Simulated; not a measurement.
# Hf2NBr, PBE +U: a self-consistent calculation at fixed positions

Program: an electronic-structure code (development build), plane waves with its own PAW datasets. The cell is a known structure type with other elements put in, at an estimated volume. It was generated, and needn't be a real material.

## Input

Lengths are in Å, energies in eV and positions fractional. Keys for the starting density, mixing and convergence are left out.

```yaml
crystal:
  lattice:
    - [3.575891, 0.0, 0.0]
    - [-1.787945, 3.096814, 0.0]
    - [0.0, -2.064539, 6.61939]
  atoms:
    - { symbol: Hf, position: [0.2277, 0.4554, 0.6831] }
    - { symbol: Hf, position: [0.7723, 0.5446, 0.3169] }
    - { symbol: "N", position: [0.5, 0.0, 0.5] }
    - { symbol: Br, position: [0.0, 0.0, 0.0] }
kpoints:
  mp_grid: { grid: [6, 6, 3], shift: [0.0, 0.5, 0.0] }
magnetization:
  spin_polarized: false
scf:
  occupations: { method: gaussian, width: 0.2969 }
  lower_state_search: "off"
hamiltonian:
  pseudopotentials: { kind: paw }
  xc: pbe
  hubbard:
    projectors: all-electron-ortho-atomic
    sites: [{ species: Hf, l: d, u_eff: 7.44 }]
basis:
  ecutwfc: 420
```

## Result

- Free energy: -34597.4911 eV per cell, -8649.3728 eV per atom (its zero depends on the PAW datasets)
- Energy extrapolated to zero smearing: -34597.4446 eV per cell
- Valence electrons: 64
- k-points at the start of the run: 33
- Spin: not polarised

Electrons near each atom are the smooth valence density's integral over a sphere (radii in Å: Hf 1.40, N 1.02, Br 1.40). The spheres may overlap, only waves up to 11 Å⁻¹ are summed, and the values aren't ionic charges.

| Atom | Electrons |
|---|---|
| Hf 1 | 23.84 |
| Hf 2 | 23.84 |
| N 3 | 4.84 |
| Br 4 | 6.28 |

Eigenvalues of the Hubbard occupation matrices (for one spin):

- Hf 1 5d: 0.18 0.18 0.21 0.40 0.43
- Hf 2 5d: 0.18 0.18 0.21 0.40 0.43

Long-wave Fourier components of the smooth valence density, as its integral over the cell times exp(-iG·r), in electrons:

| h k l | d, Å | Re | Im |
|---|---|---|---|
| 0 0 1 | 6.619 | -18.2 | 0.00 |
| 0 0 2 | 3.310 | -17.5 | 0.00 |
| 0 1 -1 | 3.060 | 4.33 | 0.00 |
| 1 0 0 | 3.060 | 4.32 | 0.00 |
| 1 -1 0 | 3.060 | 4.32 | 0.00 |
| 0 1 0 | 2.956 | -26.7 | 0.00 |
| 1 0 -1 | 2.956 | -26.7 | 0.00 |
| 1 -1 1 | 2.956 | -26.7 | 0.00 |
| 0 1 -2 | 2.627 | 31.8 | 0.00 |
| 1 0 1 | 2.627 | 31.7 | 0.00 |
| 1 -1 -1 | 2.627 | 31.7 | 0.00 |
| 0 1 1 | 2.442 | 18.3 | 0.00 |
| 1 0 -2 | 2.442 | 18.3 | 0.00 |
| 1 -1 2 | 2.442 | 18.3 | 0.00 |

A later search on this cell and these settings reached a lower state, so the state above isn't the ground state.
